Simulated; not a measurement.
# SrGeO3, a composed functional: a self-consistent calculation at fixed positions

Program: an electronic-structure code (development build), plane waves with its own PAW datasets. The cell matches entry 2240649 of the Crystallography Open Database, at 0.972 times its volume per atom.

## Input

Lengths are in Å, energies in eV and positions fractional. Keys for the starting density, mixing and convergence are left out.

```yaml
crystal:
  lattice:
    - [3.76179109, 0.0, 0.0]
    - [0.0, 3.76179109, 0.0]
    - [0.0, 0.0, 3.76179109]
  atoms:
    - { symbol: Sr, position: [0.0, 0.0, 0.0] }
    - { symbol: Ge, position: [0.5, 0.5, 0.5] }
    - { symbol: O, position: [0.0, 0.5, 0.5] }
    - { symbol: O, position: [0.5, 0.0, 0.5] }
    - { symbol: O, position: [0.5, 0.5, 0.0] }
kpoints:
  mp_grid: { grid: [5, 5, 5], shift: [0.5, 0.5, 0.5] }
magnetization:
  spin_polarized: false
scf:
  occupations: { method: gaussian, width: 0.0591 }
  lower_state_search: "off"
hamiltonian:
  pseudopotentials: { kind: paw }
  xc: { exchange: r2scan, correlation: pbesol }
basis:
  ecutwfc: 500
```

## Result

- Free energy: -9584.7402 eV per cell, -1916.9480 eV per atom (its zero depends on the PAW datasets)
- Energy extrapolated to zero smearing: -9584.7402 eV per cell
- Valence electrons: 42
- k-points at the start of the run: 10
- Spin: not polarised

Electrons near each atom are the smooth valence density's integral over a sphere (radii in Å: Sr 1.40, Ge 1.40, O 0.95). The spheres may overlap, only waves up to 11 Å⁻¹ are summed, and the values aren't ionic charges.

| Atom | Electrons |
|---|---|
| Sr 1 | 8.12 |
| Ge 2 | 14.59 |
| O 3 | 5.87 |
| O 4 | 5.87 |
| O 5 | 5.87 |

Long-wave Fourier components of the smooth valence density, as its integral over the cell times exp(-iG·r), in electrons:

| h k l | d, Å | Re | Im |
|---|---|---|---|
| 0 0 1 | 3.762 | -9.72 | 0.00 |
| 0 1 0 | 3.762 | -9.72 | 0.00 |
| 1 0 0 | 3.762 | -9.72 | 0.00 |
| 0 1 1 | 2.660 | 8.58 | 0.00 |
| 0 1 -1 | 2.660 | 8.58 | 0.00 |
| 1 0 1 | 2.660 | 8.58 | 0.00 |
| 1 0 -1 | 2.660 | 8.58 | 0.00 |
| 1 1 0 | 2.660 | 8.58 | 0.00 |
| 1 -1 0 | 2.660 | 8.58 | 0.00 |
| 1 1 1 | 2.172 | 5.32 | 0.00 |
| 1 1 -1 | 2.172 | 5.32 | 0.00 |
| 1 -1 1 | 2.172 | 5.32 | 0.00 |
| 1 -1 -1 | 2.172 | 5.32 | 0.00 |
| 0 0 2 | 1.881 | 17.4 | 0.00 |

This state isn't known to be the ground state.
